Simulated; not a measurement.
# C4O4, r2SCAN: a self-consistent calculation at fixed positions

Program: an electronic-structure code (development build), plane waves with its own PAW datasets. The cell is strained, with displaced atoms. It was generated, and needn't be a real material.

## Input

Lengths are in Å, energies in eV and positions fractional. Keys for the starting density, mixing and convergence are left out.

```yaml
crystal:
  lattice:
    - [5.67043522, 0.02460216, 0.07472389]
    - [0.02460216, 5.36103089, 0.08129703]
    - [0.07472389, 0.08129703, 5.52840907]
  atoms:
    - { symbol: C, position: [0.96054682, 0.95476016, 0.95660509] }
    - { symbol: C, position: [0.54505839, 0.04468827, 0.45696545] }
    - { symbol: C, position: [0.45831862, 0.54072548, 0.04213689] }
    - { symbol: C, position: [0.04154763, 0.45541157, 0.53956835] }
    - { symbol: O, position: [0.0634985, 0.06429225, 0.06569721] }
    - { symbol: O, position: [0.43165258, 0.93615794, 0.5634826] }
    - { symbol: O, position: [0.56461498, 0.43218513, 0.93235542] }
    - { symbol: O, position: [0.92742667, 0.56956972, 0.43076932] }
kpoints:
  mp_grid: { grid: [3, 4, 3], shift: [0.5, 0.0, 0.0] }
magnetization:
  spin_polarized: false
scf:
  occupations: { method: fermi_dirac }
  lower_state_search: "off"
hamiltonian:
  pseudopotentials: { kind: paw }
  xc: r2scan
basis:
  ecutwfc: 500
```

## Result

- Free energy: -3271.4540 eV per cell, -408.9317 eV per atom (its zero depends on the PAW datasets)
- Energy extrapolated to zero smearing: -3271.4540 eV per cell
- Valence electrons: 40
- k-points at the start of the run: 19
- Spin: not polarised

Electrons near each atom are the smooth valence density's integral over a sphere (radii in Å: C 1.06, O 0.95). The spheres may overlap, only waves up to 11 Å⁻¹ are summed, and the values aren't ionic charges.

| Atom | Electrons |
|---|---|
| C 1 | 5.24 |
| C 2 | 5.33 |
| C 3 | 5.33 |
| C 4 | 5.09 |
| O 5 | 6.19 |
| O 6 | 6.22 |
| O 7 | 6.22 |
| O 8 | 6.14 |

Long-wave Fourier components of the smooth valence density, as its integral over the cell times exp(-iG·r), in electrons:

| h k l | d, Å | Re | Im |
|---|---|---|---|
| 1 0 0 | 5.669 | -0.02 | 0.20 |
| 0 0 1 | 5.525 | -0.02 | -0.18 |
| 0 1 0 | 5.359 | 0.11 | -0.02 |
| 1 0 1 | 4.010 | 0.29 | -4.55 |
| 1 1 0 | 3.911 | 0.18 | -4.19 |
| 1 0 -1 | 3.905 | -0.02 | 4.21 |
| 0 1 1 | 3.905 | 0.05 | -4.22 |
| 1 -1 0 | 3.878 | 0.27 | -4.76 |
| 0 1 -1 | 3.791 | -0.25 | -4.26 |
| 1 1 1 | 3.254 | 22.3 | 1.30 |
| 1 -1 -1 | 3.179 | 21.8 | 0.88 |
| 1 -1 1 | 3.169 | 21.8 | -0.57 |
| 1 1 -1 | 3.134 | 21.8 | -0.79 |
| 2 0 0 | 2.834 | 18.0 | 0.33 |

This state isn't known to be the ground state.
